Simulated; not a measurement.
# Cu2Sc2O4, PBE: a self-consistent calculation at fixed positions

Program: an electronic-structure code (development build), plane waves with its own PAW datasets. The cell matches entry 4000168 of the Crystallography Open Database, at 0.993 times its volume per atom.

## Input

Lengths are in Å, energies in eV and positions fractional. Keys for the starting density, mixing and convergence are left out.

```yaml
crystal:
  lattice:
    - [3.23995404, 0.0, 0.0]
    - [-1.61997702, 2.80588481, 0.0]
    - [0.0, 0.0, 11.41048117]
  atoms:
    - { symbol: Cu, position: [0.3333, 0.6667, 0.25] }
    - { symbol: Cu, position: [0.6666, 0.3333, 0.75] }
    - { symbol: Sc, position: [0.0, 0.0, 0.0] }
    - { symbol: Sc, position: [0.0, 0.0, 0.5] }
    - { symbol: O, position: [0.3333, 0.6667, 0.09] }
    - { symbol: O, position: [0.6666, 0.3333, 0.59] }
    - { symbol: O, position: [0.3333, 0.6667, 0.41] }
    - { symbol: O, position: [0.6667, 0.3334, 0.91] }
kpoints:
  mp_grid: { grid: [6, 6, 2], shift: [0.0, 0.0, 0.5] }
magnetization:
  spin_polarized: false
scf:
  occupations: { method: fermi_dirac }
hamiltonian:
  pseudopotentials: { kind: paw }
  xc: pbe
basis:
  ecutwfc: 420
```

## Result

- Free energy: -19800.7664 eV per cell, -2475.0958 eV per atom (its zero depends on the PAW datasets)
- Energy extrapolated to zero smearing: -19800.7664 eV per cell
- Valence electrons: 84
- k-points at the start of the run: 36
- Spin: not polarised

Electrons near each atom are the smooth valence density's integral over a sphere (radii in Å: Cu 1.40, Sc 1.40, O 0.95). The spheres may overlap, only waves up to 11 Å⁻¹ are summed, and the values aren't ionic charges.

| Atom | Electrons |
|---|---|
| Cu 1 | 19.02 |
| Cu 2 | 19.02 |
| Sc 3 | 9.90 |
| Sc 4 | 9.90 |
| O 5 | 5.77 |
| O 6 | 5.77 |
| O 7 | 5.77 |
| O 8 | 5.77 |

Long-wave Fourier components of the smooth valence density, as its integral over the cell times exp(-iG·r), in electrons:

| h k l | d, Å | Re | Im |
|---|---|---|---|
| 0 0 2 | 5.705 | -7.26 | 0.00 |
| 0 0 4 | 2.853 | 29.6 | 0.00 |
| 0 1 0 | 2.806 | -10.9 | 0.00 |
| 1 0 0 | 2.806 | -10.9 | -0.01 |
| 1 -1 0 | 2.806 | -10.9 | -0.01 |
| 0 1 1 | 2.725 | 31.8 | 0.00 |
| 0 1 -1 | 2.725 | -31.8 | 0.00 |
| 1 0 1 | 2.725 | -31.8 | -0.01 |
| 1 0 -1 | 2.725 | 31.8 | 0.01 |
| 1 -1 1 | 2.725 | 31.8 | 0.01 |
| 1 -1 -1 | 2.725 | -31.8 | -0.01 |
| 0 1 2 | 2.518 | 20.6 | 0.00 |
| 0 1 -2 | 2.518 | 20.6 | 0.00 |
| 1 0 2 | 2.518 | 20.6 | 0.01 |

This state isn't known to be the ground state.
